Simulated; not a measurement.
# H4Cl4O6Mo2, PBE +U: a self-consistent calculation at fixed positions

Program: an electronic-structure code (development build), plane waves with its own PAW datasets. The cell is strained, with displaced atoms. It was generated, and needn't be a real material.

## Input

Lengths are in Å, energies in eV and positions fractional. Keys for the starting density, mixing and convergence are left out.

```yaml
crystal:
  lattice:
    - [8.875094, -0.091602, 0.146764]
    - [-0.038606, 3.924657, 0.035099]
    - [0.109922, 0.062375, 7.244569]
  atoms:
    - { symbol: H, position: [0.127524, 0.204917, 0.028302] }
    - { symbol: H, position: [0.378047, 0.771698, 0.547209] }
    - { symbol: H, position: [0.88361, 0.209501, 0.036483] }
    - { symbol: H, position: [0.615893, 0.786409, 0.533233] }
    - { symbol: Cl, position: [0.253099, 0.233634, 0.186943] }
    - { symbol: Cl, position: [0.25254, 0.76161, 0.691749] }
    - { symbol: Cl, position: [0.747363, 0.229684, 0.184267] }
    - { symbol: Cl, position: [0.752324, 0.764871, 0.702908] }
    - { symbol: O, position: [0.996341, 0.76318, 0.213138] }
    - { symbol: O, position: [0.505306, 0.232982, 0.71601] }
    - { symbol: O, position: [0.99827, 0.269616, 0.479211] }
    - { symbol: O, position: [0.505989, 0.741161, 0.982789] }
    - { symbol: O, position: [0.017555, 0.245027, 0.92451] }
    - { symbol: O, position: [0.498801, 0.732209, 0.430218] }
    - { symbol: Mo, position: [0.997065, 0.319316, 0.233517] }
    - { symbol: Mo, position: [0.493056, 0.674955, 0.753754] }
kpoints:
  mp_grid: { grid: [2, 5, 3], shift: [0.5, 0.0, 0.0] }
magnetization:
  spin_polarized: false
scf:
  occupations: { method: fermi_dirac }
hamiltonian:
  pseudopotentials: { kind: paw }
  xc: pbe
  hubbard:
    projectors: all-electron-ortho-atomic
    sites: [{ species: Mo, l: d, u_eff: 3.1 }]
basis:
  ecutwfc: 420
```

## Result

- Free energy: -17687.9001 eV per cell, -1105.4938 eV per atom (its zero depends on the PAW datasets)
- Energy extrapolated to zero smearing: -17687.8985 eV per cell
- Valence electrons: 96
- k-points at the start of the run: 15
- Spin: not polarised

Electrons near each atom are the smooth valence density's integral over a sphere (radii in Å: H 0.66, Cl 1.28, O 0.95, Mo 1.40). The spheres may overlap, only waves up to 11 Å⁻¹ are summed, and the values aren't ionic charges.

| Atom | Electrons |
|---|---|
| H 1 | 0.72 |
| H 2 | 0.72 |
| H 3 | 0.66 |
| H 4 | 0.64 |
| Cl 5 | 6.29 |
| Cl 6 | 6.37 |
| Cl 7 | 6.29 |
| Cl 8 | 6.24 |
| O 9 | 5.75 |
| O 10 | 5.73 |
| O 11 | 5.55 |
| O 12 | 5.68 |
| O 13 | 5.55 |
| O 14 | 5.54 |
| Mo 15 | 13.72 |
| Mo 16 | 13.95 |

Eigenvalues of the Hubbard occupation matrices (for one spin):

- Mo 15 4d: 0.39 0.41 0.43 0.44 0.46
- Mo 16 4d: 0.39 0.42 0.42 0.44 0.47

Long-wave Fourier components of the smooth valence density, as its integral over the cell times exp(-iG·r), in electrons:

| h k l | d, Å | Re | Im |
|---|---|---|---|
| 1 0 0 | 8.870 | -0.28 | -0.43 |
| 0 0 1 | 7.241 | 2.38 | 0.55 |
| 1 0 1 | 5.699 | 5.32 | -30.0 |
| 1 0 -1 | 5.524 | 3.90 | 29.7 |
| 2 0 0 | 4.435 | 31.7 | 0.13 |
| 0 1 0 | 3.924 | -6.20 | -0.09 |
| 2 0 1 | 3.837 | 0.77 | -1.68 |
| 2 0 -1 | 3.729 | -0.09 | -1.26 |
| 0 0 2 | 3.620 | -21.2 | -8.09 |
| 1 -1 0 | 3.616 | 0.75 | 27.6 |
| 1 1 0 | 3.561 | 0.42 | -26.7 |
| 0 1 1 | 3.476 | -18.0 | -5.91 |
| 0 1 -1 | 3.424 | 19.1 | -5.66 |
| 1 0 2 | 3.390 | 0.20 | -2.11 |

This state isn't known to be the ground state.
